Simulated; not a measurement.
# Hf2C2O6, PBE0: a self-consistent calculation at fixed positions

Program: an electronic-structure code (development build), plane waves with its own PAW datasets. The cell is a known structure type with other elements put in, at an estimated volume. It was generated, and needn't be a real material.

## Input

Lengths are in Å, energies in eV and positions fractional. Keys for the starting density, mixing and convergence are left out.

```yaml
crystal:
  lattice:
    - [2.343158, 4.058466, 0.0]
    - [-2.343158, 4.058466, 0.0]
    - [-2.343158, 1.352818, 4.557188]
  atoms:
    - { symbol: Hf, position: [0.0, 0.0, 0.0] }
    - { symbol: Hf, position: [0.5, 0.0, 0.5] }
    - { symbol: C, position: [0.25, 0.5, 0.75] }
    - { symbol: C, position: [0.75, 0.5, 0.25] }
    - { symbol: O, position: [0.5385, 0.2115, 0.75] }
    - { symbol: O, position: [0.25, 0.7885, 0.75] }
    - { symbol: O, position: [0.9615, 0.5, 0.75] }
    - { symbol: O, position: [0.4615, 0.7885, 0.25] }
    - { symbol: O, position: [0.75, 0.2115, 0.25] }
    - { symbol: O, position: [0.0385, 0.5, 0.25] }
kpoints:
  mp_grid: { grid: [3, 3, 3], shift: [0, 0, 0] }
magnetization:
  spin_polarized: false
scf:
  occupations: { method: fermi_dirac }
hamiltonian:
  pseudopotentials: { kind: paw }
  xc: pbe0
basis:
  ecutwfc: 420
```

## Result

The hybrid ran on the mesh above. Its free energy and density were then corrected to a 5×5×4 mesh, by adding the change that a PBE run showed between the two meshes.

- Free energy: -35340.7089 eV per cell, -3534.0709 eV per atom (its zero depends on the PAW datasets)
- Valence electrons: 96
- k-points at the start of the run: 6
- Spin: not polarised

Electrons near each atom are the smooth valence density's integral over a sphere (radii in Å: Hf 1.40, C 1.06, O 0.95). The spheres may overlap, only waves up to 11 Å⁻¹ are summed, and the values aren't ionic charges.

| Atom | Electrons |
|---|---|
| Hf 1 | 24.84 |
| Hf 2 | 24.84 |
| C 3 | 5.45 |
| C 4 | 5.45 |
| O 5 | 6.10 |
| O 6 | 6.10 |
| O 7 | 6.10 |
| O 8 | 6.10 |
| O 9 | 6.10 |
| O 10 | 6.10 |

Long-wave Fourier components of the smooth valence density, as its integral over the cell times exp(-iG·r), in electrons:

| h k l | d, Å | Re | Im |
|---|---|---|---|
| 0 1 0 | 3.490 | 28.0 | 0.00 |
| 1 0 -1 | 3.490 | 28.0 | 0.00 |
| 1 1 1 | 3.490 | 28.0 | 0.00 |
| 0 1 2 | 2.614 | 39.2 | 0.00 |
| 1 0 1 | 2.614 | 39.2 | 0.00 |
| 1 1 -1 | 2.614 | 39.2 | 0.00 |
| 1 -1 -1 | 2.343 | 21.9 | 0.00 |
| 1 2 1 | 2.343 | 21.9 | 0.00 |
| 2 1 0 | 2.343 | 21.9 | 0.00 |
| 0 0 2 | 2.279 | 4.31 | 0.00 |
| 1 2 0 | 2.084 | 15.8 | 0.00 |
| 1 -1 0 | 2.084 | -15.8 | 0.00 |
| 1 -1 -2 | 2.084 | 15.8 | 0.00 |
| 1 2 2 | 2.084 | -15.8 | 0.00 |

This state isn't known to be the ground state.
